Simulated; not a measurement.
# Cu5Tb, PBE +U: a self-consistent calculation at fixed positions

Program: an electronic-structure code (development build), plane waves with its own PAW datasets. The cell matches entry 2106138 of the Crystallography Open Database, at 1.042 times its volume per atom.

## Input

Lengths are in Å, energies in eV and positions fractional. Keys for the starting density, mixing and convergence are left out.

```yaml
crystal:
  lattice:
    - [5.09932117, 0.0, 0.0]
    - [-2.54966059, 4.41614393, 0.0]
    - [0.0, 0.0, 4.14636652]
  atoms:
    - { symbol: Cu, position: [0.5, 0.0, 0.5], spin: 1.0 }
    - { symbol: Cu, position: [0.5, 0.5, 0.5], spin: -1.0 }
    - { symbol: Cu, position: [0.0, 0.5, 0.5], spin: 1.0 }
    - { symbol: Tb, position: [0.0, 0.0, 0.0], spin: -6.0 }
    - { symbol: Cu, position: [0.3333, 0.6667, 0.0], spin: 1.0 }
    - { symbol: Cu, position: [0.6666, 0.3333, 0.0], spin: -1.0 }
kpoints:
  mp_grid: { grid: [4, 4, 4], shift: [0.0, 0.0, 0.0] }
magnetization:
  spin_polarized: true
scf:
  occupations: { method: fermi_dirac }
hamiltonian:
  pseudopotentials: { kind: paw }
  xc: pbe
  hubbard:
    projectors: all-electron-ortho-atomic
    sites:
      - { species: Cu, l: d, u_eff: 4.65 }
      - { species: Tb, l: f, u_eff: 4.76 }
basis:
  ecutwfc: 420
```

## Result

- Free energy: -43068.0563 eV per cell, -7178.0094 eV per atom (its zero depends on the PAW datasets)
- Energy extrapolated to zero smearing: -43067.9969 eV per cell
- Valence electrons: 114
- k-points at the start of the run: 30
- Spin: collinear
- Total spin moment of the cell: about -6.6 μB

Electrons near each atom are the smooth valence density's integral over a sphere (radii in Å: Cu 1.40, Tb 1.40). The spheres may overlap, only waves up to 11 Å⁻¹ are summed, and the values aren't ionic charges. The spin moments are the program's own, from other spheres that don't overlap.

| Atom | Electrons | Spin moment, μB |
|---|---|---|
| Cu 1 | 18.75 | -0.03 |
| Cu 2 | 18.75 | -0.03 |
| Cu 3 | 18.75 | -0.03 |
| Tb 4 | 16.65 | -6.13 |
| Cu 5 | 18.71 | -0.01 |
| Cu 6 | 18.71 | -0.01 |

Long-wave Fourier components of the smooth valence density, as its integral over the cell times exp(-iG·r), in electrons:

| h k l | d, Å | Re | Im |
|---|---|---|---|
| 0 1 0 | 4.416 | -18.9 | 0.00 |
| 1 -1 0 | 4.416 | -18.9 | -0.01 |
| 1 0 0 | 4.416 | -18.9 | -0.01 |
| 0 0 1 | 4.146 | -2.32 | 0.00 |
| 0 1 1 | 3.023 | 11.5 | 0.00 |
| 0 1 -1 | 3.023 | 11.5 | 0.00 |
| 1 -1 1 | 3.023 | 11.5 | 0.00 |
| 1 -1 -1 | 3.023 | 11.5 | 0.00 |
| 1 0 1 | 3.023 | 11.5 | 0.00 |
| 1 0 -1 | 3.023 | 11.5 | 0.00 |
| 1 -2 0 | 2.550 | 23.3 | 0.01 |
| 1 1 0 | 2.550 | 23.3 | 0.01 |
| 2 -1 0 | 2.550 | 23.3 | 0.02 |
| 0 2 0 | 2.208 | 33.1 | 0.00 |

This state isn't known to be the ground state. An open f shell has many self-consistent states, and a run often ends in a higher one.
